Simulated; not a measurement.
# Pb2Ba4, a composed functional: a self-consistent calculation at fixed positions

Program: an electronic-structure code (development build), plane waves with its own PAW datasets. The cell is a known structure type with other elements put in, at an estimated volume. It was generated, and needn't be a real material.

## Input

Lengths are in Å, energies in eV and positions fractional. Keys for the starting density, mixing and convergence are left out.

```yaml
crystal:
  lattice:
    - [0.0, 4.579936, 4.579936]
    - [4.579936, 0.0, 4.579936]
    - [4.579936, 4.579936, 0.0]
  atoms:
    - { symbol: Pb, position: [0.0, 0.0, 0.0] }
    - { symbol: Pb, position: [0.25, 0.25, 0.25] }
    - { symbol: Ba, position: [0.625, 0.625, 0.625] }
    - { symbol: Ba, position: [0.125, 0.625, 0.625] }
    - { symbol: Ba, position: [0.625, 0.625, 0.125] }
    - { symbol: Ba, position: [0.625, 0.125, 0.625] }
kpoints:
  mp_grid: { grid: [4, 4, 4], shift: [0.0, 0.0, 0.0] }
magnetization:
  spin_polarized: false
scf:
  occupations: { method: fermi_dirac }
  lower_state_search: "off"
hamiltonian:
  pseudopotentials: { kind: paw }
  xc: { exchange: b88, correlation: lyp }
basis:
  ecutwfc: 420
```

## Result

- Free energy: -47739.4356 eV per cell, -7956.5726 eV per atom (its zero depends on the PAW datasets)
- Energy extrapolated to zero smearing: -47739.3338 eV per cell
- Valence electrons: 68
- k-points at the start of the run: 8
- Spin: not polarised

Electrons near each atom are the smooth valence density's integral over a sphere (radii in Å: Pb 1.40, Ba 1.40). The spheres may overlap, only waves up to 11 Å⁻¹ are summed, and the values aren't ionic charges.

| Atom | Electrons |
|---|---|
| Pb 1 | 12.09 |
| Pb 2 | 12.09 |
| Ba 3 | 7.63 |
| Ba 4 | 7.63 |
| Ba 5 | 7.63 |
| Ba 6 | 7.63 |

Long-wave Fourier components of the smooth valence density, as its integral over the cell times exp(-iG·r), in electrons:

| h k l | d, Å | Re | Im |
|---|---|---|---|
| 0 1 0 | 5.288 | 1.66 | -1.66 |
| 1 0 0 | 5.288 | 1.66 | -1.66 |
| 1 1 1 | 5.288 | 1.66 | 1.66 |
| 0 0 1 | 5.288 | 1.66 | -1.66 |
| 1 2 1 | 3.239 | 16.4 | 0.00 |
| 2 1 1 | 3.239 | 16.4 | 0.00 |
| 0 1 -1 | 3.239 | 16.4 | 0.00 |
| 1 0 -1 | 3.239 | 16.4 | 0.00 |
| 1 1 2 | 3.239 | 16.4 | 0.00 |
| 1 -1 0 | 3.239 | 16.4 | 0.00 |
| 0 2 1 | 2.762 | 10.7 | 10.7 |
| 1 2 2 | 2.762 | 10.7 | -10.7 |
| 2 0 1 | 2.762 | 10.7 | 10.7 |
| 2 1 2 | 2.762 | 10.7 | -10.7 |

This state isn't known to be the ground state.
